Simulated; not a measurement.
# VPbO3, PBE: a self-consistent calculation at fixed positions

Program: an electronic-structure code (development build), plane waves with its own PAW datasets. The cell matches entry 4000425 of the Crystallography Open Database, at 1.037 times its volume per atom.

## Input

Lengths are in Å, energies in eV and positions fractional. Keys for the starting density, mixing and convergence are left out.

```yaml
crystal:
  lattice:
    - [3.846068, 0.0, 0.0]
    - [0.0, 3.846068, 0.0]
    - [0.0, 0.0, 4.726856]
  atoms:
    - { symbol: V, position: [0.0, 0.0, 0.0] }
    - { symbol: Pb, position: [0.5, 0.5, 0.5708] }
    - { symbol: O, position: [0.5, 0.0, 0.8806] }
    - { symbol: O, position: [0.0, 0.5, 0.8806] }
    - { symbol: O, position: [0.0, 0.0, 0.358] }
kpoints:
  mp_grid: { grid: [5, 5, 4], shift: [0.5, 0.5, 0.0] }
magnetization:
  spin_polarized: false
scf:
  occupations: { method: fermi_dirac }
  lower_state_search: "off"
hamiltonian:
  pseudopotentials: { kind: paw }
  xc: pbe
basis:
  ecutwfc: 420
```

## Result

- Free energy: -16522.9084 eV per cell, -3304.5817 eV per atom (its zero depends on the PAW datasets)
- Energy extrapolated to zero smearing: -16522.8392 eV per cell
- Valence electrons: 45
- k-points at the start of the run: 18
- Spin: not polarised

Electrons near each atom are the smooth valence density's integral over a sphere (radii in Å: V 1.40, Pb 1.40, O 0.95). The spheres may overlap, only waves up to 11 Å⁻¹ are summed, and the values aren't ionic charges.

| Atom | Electrons |
|---|---|
| V 1 | 13.24 |
| Pb 2 | 11.89 |
| O 3 | 5.67 |
| O 4 | 5.67 |
| O 5 | 5.66 |

Long-wave Fourier components of the smooth valence density, as its integral over the cell times exp(-iG·r), in electrons:

| h k l | d, Å | Re | Im |
|---|---|---|---|
| 0 0 1 | 4.727 | 5.56 | 7.58 |
| 0 1 0 | 3.846 | 5.32 | 0.00 |
| 1 0 0 | 3.846 | 5.32 | 0.00 |
| 0 1 1 | 2.983 | 12.1 | -6.67 |
| 0 1 -1 | 2.983 | 12.1 | 6.67 |
| 1 0 1 | 2.983 | 12.1 | -6.67 |
| 1 0 -1 | 2.983 | 12.1 | 6.67 |
| 1 1 0 | 2.720 | 10.1 | 0.00 |
| 1 -1 0 | 2.720 | 10.1 | 0.00 |
| 0 0 2 | 2.363 | 10.1 | 6.67 |
| 1 1 1 | 2.357 | -5.99 | -5.56 |
| 1 1 -1 | 2.357 | -5.99 | 5.56 |
| 1 -1 1 | 2.357 | -5.99 | -5.56 |
| 1 -1 -1 | 2.357 | -5.99 | 5.56 |

This state isn't known to be the ground state.
